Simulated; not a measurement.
# Ge2CaHg2, PBE: a self-consistent calculation at fixed positions

Program: an electronic-structure code (development build), plane waves with its own PAW datasets. The cell is a known structure type with other elements put in, at an estimated volume. It was generated, and needn't be a real material.

## Input

Lengths are in Å, energies in eV and positions fractional. Keys for the starting density, mixing and convergence are left out.

```yaml
crystal:
  lattice:
    - [0.0, 4.517947, 0.0]
    - [4.517947, 0.0, 0.0]
    - [2.258974, 2.258974, -5.821821]
  atoms:
    - { symbol: Ge, position: [0.386, 0.386, 0.228] }
    - { symbol: Ge, position: [0.614, 0.614, 0.772] }
    - { symbol: Ca, position: [0.0, 0.0, 0.0] }
    - { symbol: Hg, position: [0.75, 0.25, 0.5] }
    - { symbol: Hg, position: [0.25, 0.75, 0.5] }
kpoints:
  mp_grid: { grid: [4, 4, 3], shift: [0.5, 0.5, 0.5] }
magnetization:
  spin_polarized: false
scf:
  occupations: { method: fermi_dirac }
  lower_state_search: "off"
hamiltonian:
  pseudopotentials: { kind: paw }
  xc: pbe
basis:
  ecutwfc: 420
```

## Result

- Free energy: -38034.4044 eV per cell, -7606.8809 eV per atom (its zero depends on the PAW datasets)
- Energy extrapolated to zero smearing: -38034.3734 eV per cell
- Valence electrons: 78
- k-points at the start of the run: 16
- Spin: not polarised

Electrons near each atom are the smooth valence density's integral over a sphere (radii in Å: Ge 1.40, Ca 1.40, Hg 1.40). The spheres may overlap, only waves up to 11 Å⁻¹ are summed, and the values aren't ionic charges.

| Atom | Electrons |
|---|---|
| Ge 1 | 12.89 |
| Ge 2 | 12.89 |
| Ca 3 | 8.27 |
| Hg 4 | 18.68 |
| Hg 5 | 18.68 |

Long-wave Fourier components of the smooth valence density, as its integral over the cell times exp(-iG·r), in electrons:

| h k l | d, Å | Re | Im |
|---|---|---|---|
| 0 0 1 | 5.822 | -23.3 | 0.00 |
| 0 1 0 | 4.212 | -10.1 | 0.00 |
| 0 1 1 | 4.212 | -10.2 | 0.00 |
| 1 0 0 | 4.212 | -10.1 | 0.00 |
| 1 0 1 | 4.212 | -10.2 | 0.00 |
| 1 -1 0 | 3.195 | -0.54 | 0.00 |
| 1 1 1 | 3.195 | -0.52 | 0.00 |
| 0 1 -1 | 2.944 | 15.9 | 0.00 |
| 1 0 2 | 2.944 | 15.9 | 0.00 |
| 0 1 2 | 2.944 | 15.9 | 0.00 |
| 1 0 -1 | 2.944 | 15.9 | 0.00 |
| 0 0 2 | 2.911 | 11.4 | 0.00 |
| 1 -1 1 | 2.801 | 31.3 | 0.00 |
| 1 -1 -1 | 2.801 | 31.3 | 0.00 |

This state isn't known to be the ground state.
